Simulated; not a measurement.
# K6Pd2S4, r2SCAN: a self-consistent calculation at fixed positions

Program: an electronic-structure code (development build), plane waves with its own PAW datasets. The cell is a known structure type with other elements put in, at an estimated volume. It was generated, and needn't be a real material.

## Input

Lengths are in Å, energies in eV and positions fractional. Keys for the starting density, mixing and convergence are left out.

```yaml
crystal:
  lattice:
    - [0.0, 0.0, 7.665391]
    - [7.040083, 0.0, 0.0]
    - [3.520042, 6.887051, -3.832696]
  atoms:
    - { symbol: K, position: [0.48, 0.77, 0.46] }
    - { symbol: K, position: [0.02, 0.23, 0.54] }
    - { symbol: K, position: [0.52, 0.23, 0.54] }
    - { symbol: K, position: [0.98, 0.77, 0.46] }
    - { symbol: K, position: [0.25, 0.5, 0.0] }
    - { symbol: K, position: [0.75, 0.5, 0.0] }
    - { symbol: Pd, position: [0.0, 0.0, 0.0] }
    - { symbol: Pd, position: [0.5, 0.0, 0.0] }
    - { symbol: S, position: [0.14053, 0.15197, 0.28106] }
    - { symbol: S, position: [0.85947, 0.84803, 0.71894] }
    - { symbol: S, position: [0.35947, 0.43303, 0.71894] }
    - { symbol: S, position: [0.64053, 0.56697, 0.28106] }
kpoints:
  mp_grid: { grid: [3, 3, 3], shift: [0.0, 0.0, 0.5] }
magnetization:
  spin_polarized: false
scf:
  occupations: { method: fermi_dirac }
  lower_state_search: "off"
hamiltonian:
  pseudopotentials: { kind: paw }
  xc: r2scan
basis:
  ecutwfc: 500
```

## Result

- Free energy: -26857.6188 eV per cell, -2238.1349 eV per atom (its zero depends on the PAW datasets)
- Energy extrapolated to zero smearing: -26857.4293 eV per cell
- Valence electrons: 114
- k-points at the start of the run: 8
- Spin: not polarised

Electrons near each atom are the smooth valence density's integral over a sphere (radii in Å: K 1.40, Pd 1.40, S 1.32). The spheres may overlap, only waves up to 11 Å⁻¹ are summed, and the values aren't ionic charges.

| Atom | Electrons |
|---|---|
| K 1 | 7.88 |
| K 2 | 7.88 |
| K 3 | 7.88 |
| K 4 | 7.88 |
| K 5 | 7.86 |
| K 6 | 7.86 |
| Pd 7 | 16.87 |
| Pd 8 | 16.87 |
| S 9 | 5.24 |
| S 10 | 5.24 |
| S 11 | 5.24 |
| S 12 | 5.24 |

Long-wave Fourier components of the smooth valence density, as its integral over the cell times exp(-iG·r), in electrons:

| h k l | d, Å | Re | Im |
|---|---|---|---|
| 0 0 1 | 6.887 | 14.2 | 0.00 |
| 0 1 0 | 6.269 | 17.5 | 0.00 |
| 0 1 1 | 6.269 | 17.5 | 0.00 |
| 1 1 1 | 4.142 | -15.6 | 0.00 |
| 1 -1 0 | 4.142 | 15.6 | 0.00 |
| 1 1 -1 | 4.142 | 15.6 | 0.00 |
| 1 -1 -2 | 4.142 | -15.6 | 0.00 |
| 0 1 2 | 3.846 | 9.69 | 0.00 |
| 0 1 -1 | 3.846 | 9.69 | 0.00 |
| 2 0 -1 | 3.833 | 5.85 | 0.00 |
| 0 2 1 | 3.520 | 48.8 | 0.00 |
| 0 0 2 | 3.443 | 44.6 | 0.00 |
| 2 0 0 | 3.349 | 33.1 | 0.00 |
| 2 0 -2 | 3.349 | 33.1 | 0.00 |

This state isn't known to be the ground state.
